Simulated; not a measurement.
# K2AgAuCl6, PBE: a self-consistent calculation at fixed positions

Program: an electronic-structure code (development build), plane waves with its own PAW datasets. The cell is a known structure type with other elements put in, then strained and with its atoms displaced. It was generated, and needn't be a real material.

## Input

Lengths are in Å, energies in eV and positions fractional. Keys for the starting density, mixing and convergence are left out.

```yaml
crystal:
  lattice:
    - [-0.021648, 5.116253, 5.177169]
    - [5.102142, -0.00715, 5.162671]
    - [5.140626, 5.140239, -0.045634]
  atoms:
    - { symbol: K, position: [0.253632, 0.252702, 0.224342] }
    - { symbol: K, position: [0.767613, 0.784247, 0.745735] }
    - { symbol: Ag, position: [0.46262, 0.503595, 0.487226] }
    - { symbol: Au, position: [0.988976, 0.944499, 0.02181] }
    - { symbol: Cl, position: [0.735164, 0.316339, 0.191026] }
    - { symbol: Cl, position: [0.244089, 0.80053, 0.228248] }
    - { symbol: Cl, position: [0.212069, 0.735768, 0.784313] }
    - { symbol: Cl, position: [0.750612, 0.246874, 0.770578] }
    - { symbol: Cl, position: [0.254114, 0.220206, 0.744756] }
    - { symbol: Cl, position: [0.74611, 0.734342, 0.267797] }
kpoints:
  mp_grid: { grid: [3, 3, 3], shift: [0.0, 0.5, 0.5] }
magnetization:
  spin_polarized: false
scf:
  occupations: { method: cold, width: 0.1 }
  lower_state_search: "off"
hamiltonian:
  pseudopotentials: { kind: paw }
  xc: pbe
basis:
  ecutwfc: 420
```

## Result

- Free energy: -30301.5113 eV per cell, -3030.1511 eV per atom (its zero depends on the PAW datasets)
- Energy extrapolated to zero smearing: -30301.5077 eV per cell
- Valence electrons: 98
- k-points at the start of the run: 14
- Spin: not polarised

Electrons near each atom are the smooth valence density's integral over a sphere (radii in Å: K 1.40, Ag 1.40, Au 1.40, Cl 1.28). The spheres may overlap, only waves up to 11 Å⁻¹ are summed, and the values aren't ionic charges.

| Atom | Electrons |
|---|---|
| K 1 | 7.78 |
| K 2 | 7.78 |
| Ag 3 | 17.90 |
| Au 4 | 17.81 |
| Cl 5 | 6.16 |
| Cl 6 | 6.24 |
| Cl 7 | 6.27 |
| Cl 8 | 6.16 |
| Cl 9 | 6.16 |
| Cl 10 | 6.24 |

Long-wave Fourier components of the smooth valence density, as its integral over the cell times exp(-iG·r), in electrons:

| h k l | d, Å | Re | Im |
|---|---|---|---|
| 0 0 1 | 5.990 | 4.71 | -3.15 |
| 1 0 0 | 5.953 | 1.50 | -2.62 |
| 0 1 0 | 5.931 | -0.35 | 5.96 |
| 1 1 1 | 5.921 | -2.84 | 0.04 |
| 1 1 0 | 5.192 | 27.1 | 9.33 |
| 0 1 1 | 5.132 | 28.7 | 5.06 |
| 1 0 1 | 5.132 | 27.9 | 5.55 |
| 1 0 -1 | 3.671 | 30.4 | 2.12 |
| 0 1 -1 | 3.661 | 27.6 | 0.25 |
| 2 1 1 | 3.639 | 26.8 | 12.2 |
| 1 1 2 | 3.635 | 29.1 | 7.45 |
| 1 2 1 | 3.629 | 26.6 | 5.66 |
| 1 -1 0 | 3.623 | 30.0 | -5.02 |
| 1 1 -1 | 3.141 | 4.88 | 3.97 |

This state isn't known to be the ground state.
